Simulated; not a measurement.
# Sb2Be2Eu2, PBE: a self-consistent calculation at fixed positions

Program: an electronic-structure code (development build), plane waves with its own PAW datasets. The cell is a known structure type with other elements put in, then strained and with its atoms displaced. It was generated, and needn't be a real material.

## Input

Lengths are in Å, energies in eV and positions fractional. Keys for the starting density, mixing and convergence are left out.

```yaml
crystal:
  lattice:
    - [4.514043, -0.036783, 0.010095]
    - [-2.288877, 3.86345, 0.018918]
    - [0.022704, 0.062237, 9.755983]
  atoms:
    - { symbol: Sb, position: [0.314984, 0.607226, 0.229313] }
    - { symbol: Sb, position: [0.672878, 0.325627, 0.756036] }
    - { symbol: Be, position: [0.325195, 0.588391, 0.740092] }
    - { symbol: Be, position: [0.680811, 0.362783, 0.252056] }
    - { symbol: Eu, position: [0.992097, 0.960652, 0.029174] }
    - { symbol: Eu, position: [0.01256, 0.03847, 0.50158] }
kpoints:
  mp_grid: { grid: [5, 5, 2], shift: [0.0, 0.0, 0.5] }
magnetization:
  spin_polarized: false
scf:
  occupations: { method: fermi_dirac }
  lower_state_search: "off"
hamiltonian:
  pseudopotentials: { kind: paw }
  xc: pbe
basis:
  ecutwfc: 420
```

## Result

- Free energy: -30675.6110 eV per cell, -5112.6018 eV per atom (its zero depends on the PAW datasets)
- Energy extrapolated to zero smearing: -30674.6855 eV per cell
- Valence electrons: 68
- k-points at the start of the run: 25
- Spin: not polarised

Electrons near each atom are the smooth valence density's integral over a sphere (radii in Å: Sb 1.40, Be 1.31, Eu 1.40). The spheres may overlap, only waves up to 11 Å⁻¹ are summed, and the values aren't ionic charges.

| Atom | Electrons |
|---|---|
| Sb 1 | 13.20 |
| Sb 2 | 13.13 |
| Be 3 | 1.58 |
| Be 4 | 1.62 |
| Eu 5 | 14.69 |
| Eu 6 | 14.64 |

Long-wave Fourier components of the smooth valence density, as its integral over the cell times exp(-iG·r), in electrons:

| h k l | d, Å | Re | Im |
|---|---|---|---|
| 0 0 1 | 9.755 | 1.97 | -2.64 |
| 0 0 2 | 4.878 | -0.51 | -7.35 |
| 1 -1 0 | 3.921 | 13.5 | 1.24 |
| 1 0 0 | 3.865 | 13.1 | -0.66 |
| 0 1 0 | 3.844 | 7.82 | -3.01 |
| 1 -1 -1 | 3.641 | -17.0 | 1.78 |
| 1 -1 1 | 3.635 | 15.4 | -7.92 |
| 1 0 1 | 3.606 | -17.6 | -2.09 |
| 0 1 1 | 3.592 | 13.5 | 7.02 |
| 1 0 -1 | 3.580 | 15.8 | 3.28 |
| 0 1 -1 | 3.561 | -16.1 | 4.54 |
| 0 0 3 | 3.252 | -6.05 | -5.79 |
| 1 -1 -2 | 3.059 | 24.0 | 2.15 |
| 1 -1 2 | 3.052 | 28.5 | -4.70 |

This state isn't known to be the ground state.
